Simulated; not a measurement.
# O12W2Sr4Mn2, PBE +U: a self-consistent calculation at fixed positions

Program: an electronic-structure code (development build), plane waves with its own PAW datasets. The cell is a known structure type with other elements put in, at an estimated volume. It was generated, and needn't be a real material.

## Input

Lengths are in Å, energies in eV and positions fractional. Keys for the starting density, mixing and convergence are left out.

```yaml
crystal:
  lattice:
    - [2.76008604, 8.28025812, -3.93025833]
    - [5.52017208, 0.0, 0.0]
    - [-2.76008604, 2.76008604, 3.93025833]
  atoms:
    - { symbol: O, position: [0.1135, 0.289, 0.1135] }
    - { symbol: O, position: [0.6135, 0.289, 0.6135] }
    - { symbol: O, position: [0.1445, 0.773, 0.1445] }
    - { symbol: O, position: [0.6445, 0.773, 0.6445] }
    - { symbol: O, position: [0.3865, 0.711, 0.3865] }
    - { symbol: O, position: [0.8865, 0.711, 0.8865] }
    - { symbol: O, position: [0.3555, 0.227, 0.3555] }
    - { symbol: O, position: [0.8555, 0.227, 0.8555] }
    - { symbol: O, position: [0.3725, 0.255, 0.8825] }
    - { symbol: O, position: [0.8725, 0.255, 0.3825] }
    - { symbol: O, position: [0.1275, 0.745, 0.6175] }
    - { symbol: O, position: [0.6275, 0.745, 0.1175] }
    - { symbol: W, position: [0.25, 0.5, 0.25], spin: 1.0 }
    - { symbol: W, position: [0.75, 0.5, 0.75], spin: -1.0 }
    - { symbol: Sr, position: [0.125, 0.25, 0.625] }
    - { symbol: Sr, position: [0.625, 0.25, 0.125] }
    - { symbol: Sr, position: [0.375, 0.75, 0.875] }
    - { symbol: Sr, position: [0.875, 0.75, 0.375] }
    - { symbol: Mn, position: [0.0, 0.0, 0.0], spin: 4.5 }
    - { symbol: Mn, position: [0.5, 0.0, 0.5], spin: -4.5 }
kpoints:
  mp_grid: { grid: [2, 4, 4], shift: [0.5, 0.5, 0.5] }
magnetization:
  spin_polarized: true
scf:
  occupations: { method: fermi_dirac }
hamiltonian:
  pseudopotentials: { kind: paw }
  xc: pbe
  hubbard:
    projectors: all-electron-ortho-atomic
    sites:
      - { species: Mn, l: d, u_eff: 4.37 }
      - { species: O, l: p, u_eff: 4.52 }
basis:
  ecutwfc: 420
```

## Result

- Free energy: -49550.2675 eV per cell, -2477.5134 eV per atom (its zero depends on the PAW datasets)
- Energy extrapolated to zero smearing: -49550.2632 eV per cell
- Valence electrons: 170
- k-points at the start of the run: 16
- Spin: collinear
- Total spin moment of the cell: about 0.0 μB

Electrons near each atom are the smooth valence density's integral over a sphere (radii in Å: O 0.95, W 1.40, Sr 1.40, Mn 1.40). The spheres may overlap, only waves up to 11 Å⁻¹ are summed, and the values aren't ionic charges. The spin moments are the program's own, from other spheres that don't overlap.

| Atom | Electrons | Spin moment, μB |
|---|---|---|
| O 1 | 5.86 | 0.01 |
| O 2 | 5.86 | -0.01 |
| O 3 | 5.86 | 0.01 |
| O 4 | 5.86 | -0.01 |
| O 5 | 5.86 | -0.01 |
| O 6 | 5.86 | 0.01 |
| O 7 | 5.86 | -0.01 |
| O 8 | 5.86 | 0.01 |
| O 9 | 5.85 | -0.02 |
| O 10 | 5.85 | 0.02 |
| O 11 | 5.85 | 0.02 |
| O 12 | 5.85 | -0.02 |
| W 13 | 13.56 | 0.00 |
| W 14 | 13.56 | 0.00 |
| Sr 15 | 8.06 | 0.00 |
| Sr 16 | 8.06 | 0.00 |
| Sr 17 | 8.06 | 0.00 |
| Sr 18 | 8.06 | 0.00 |
| Mn 19 | 14.89 | 4.00 |
| Mn 20 | 14.89 | -4.00 |

Long-wave Fourier components of the smooth valence density, as the integral over the cell of the density times exp(-iG·r), in electrons:

| h k l | d, Å | Re | Im |
|---|---|---|---|
| 0 1 0 | 4.518 | 2.19 | 0.00 |
| 1 1 -1 | 4.518 | 2.19 | 0.00 |
| 1 0 1 | 4.518 | 2.19 | 0.00 |
| 2 0 0 | 4.518 | 2.19 | 0.00 |
| 1 0 -1 | 3.930 | 38.2 | 0.00 |
| 1 -1 1 | 3.903 | 36.5 | 0.00 |
| 2 1 0 | 3.903 | 36.5 | 0.00 |
| 0 1 -2 | 2.770 | 30.8 | 0.00 |
| 1 1 1 | 2.770 | 30.8 | 0.00 |
| 3 1 -1 | 2.770 | 30.8 | 0.00 |
| 2 -1 0 | 2.770 | 30.8 | 0.00 |
| 1 2 -1 | 2.760 | 34.7 | 0.00 |
| 3 0 1 | 2.760 | 34.7 | 0.00 |
| 0 0 2 | 2.367 | 7.18 | 0.00 |

This state isn't known to be the ground state.
